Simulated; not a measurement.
# Al8Lu4Ge8, PBEsol: a self-consistent calculation at fixed positions

Program: an electronic-structure code (development build), plane waves with its own PAW datasets. The cell is a slab in vacuum. It was generated, and needn't be a real material.

## Input

Lengths are in Å, energies in eV and positions fractional. Keys for the starting density, mixing and convergence are left out.

```yaml
crystal:
  lattice:
    - [4.234453, 0.0, 0.0]
    - [-0.296056, 6.448559, 0.0]
    - [0.0, 0.0, 29.948739]
  atoms:
    - { symbol: Al, position: [0.612696, 0.645026, 0.29232249] }
    - { symbol: Al, position: [0.11518, 0.639316, 0.40146861] }
    - { symbol: Al, position: [0.598247, 0.671927, 0.5203582] }
    - { symbol: Al, position: [0.066205, 0.692039, 0.63849972] }
    - { symbol: Al, position: [0.080428, 0.34846, 0.32943301] }
    - { symbol: Al, position: [0.592677, 0.375342, 0.44299832] }
    - { symbol: Al, position: [0.08991, 0.397811, 0.55651934] }
    - { symbol: Al, position: [0.5744, 0.40344, 0.67717806] }
    - { symbol: Lu, position: [0.555124, 0.02074, 0.36846645] }
    - { symbol: Lu, position: [0.051237, 0.010191, 0.4798721] }
    - { symbol: Lu, position: [0.565046, 0.027623, 0.60104617] }
    - { symbol: Lu, position: [0.049046, 0.02755, 0.71618171] }
    - { symbol: Ge, position: [0.585776, 0.270436, 0.28381829] }
    - { symbol: Ge, position: [0.098817, 0.261228, 0.40463081] }
    - { symbol: Ge, position: [0.559755, 0.266539, 0.5196045] }
    - { symbol: Ge, position: [0.118336, 0.293548, 0.638941] }
    - { symbol: Ge, position: [0.074485, 0.747548, 0.32431245] }
    - { symbol: Ge, position: [0.580911, 0.758427, 0.4436248] }
    - { symbol: Ge, position: [0.062187, 0.780001, 0.56271731] }
    - { symbol: Ge, position: [0.565821, 0.804816, 0.67456906] }
kpoints:
  mp_grid: { grid: [4, 3, 1], shift: [0.5, 0.5, 0.0] }
magnetization:
  spin_polarized: false
scf:
  occupations: { method: fermi_dirac }
  lower_state_search: "off"
hamiltonian:
  pseudopotentials: { kind: paw }
  xc: pbesol
efield:
  axis: 3
  dipole_correction: true
  amplitude: 0.046
basis:
  ecutwfc: 420
```

## Result

- Free energy: -96671.6052 eV per cell, -4833.5803 eV per atom (its zero depends on the PAW datasets)
- Energy extrapolated to zero smearing: -96671.4678 eV per cell
- Valence electrons: 236
- k-points at the start of the run: 6
- Spin: not polarised

Electrons near each atom are the smooth valence density's integral over a sphere (radii in Å: Al 1.40, Lu 1.40, Ge 1.40). The spheres may overlap, only waves up to 11 Å⁻¹ are summed, and the values aren't ionic charges.

| Atom | Electrons |
|---|---|
| Al 1 | 2.14 |
| Al 2 | 2.27 |
| Al 3 | 2.26 |
| Al 4 | 2.32 |
| Al 5 | 2.30 |
| Al 6 | 2.31 |
| Al 7 | 2.18 |
| Al 8 | 2.05 |
| Lu 9 | 22.90 |
| Lu 10 | 22.94 |
| Lu 11 | 22.97 |
| Lu 12 | 22.76 |
| Ge 13 | 12.95 |
| Ge 14 | 13.47 |
| Ge 15 | 13.29 |
| Ge 16 | 13.27 |
| Ge 17 | 13.28 |
| Ge 18 | 13.39 |
| Ge 19 | 13.37 |
| Ge 20 | 13.29 |

Long-wave Fourier components of the smooth valence density, as its integral over the cell times exp(-iG·r), in electrons:

| h k l | d, Å | Re | Im |
|---|---|---|---|
| 0 0 1 | 29.949 | -159 | 7.11 |
| 0 0 2 | 14.974 | 15.7 | -1.62 |
| 0 0 3 | 9.983 | 48.9 | -8.61 |
| 0 0 4 | 7.487 | -16.0 | 8.10 |
| 0 1 0 | 6.449 | 78.7 | -11.2 |
| 0 1 1 | 6.304 | -57.3 | 25.5 |
| 0 1 -1 | 6.304 | -48.7 | -14.7 |
| 0 0 5 | 5.990 | -20.7 | 1.00 |
| 0 1 2 | 5.923 | 6.50 | -3.46 |
| 0 1 -2 | 5.923 | 5.26 | 7.73 |
| 0 1 3 | 5.417 | 18.9 | -20.1 |
| 0 1 -3 | 5.417 | 10.2 | 19.7 |
| 0 0 6 | 4.992 | 8.49 | -1.83 |
| 0 1 4 | 4.886 | -5.38 | 11.3 |

This state isn't known to be the ground state.
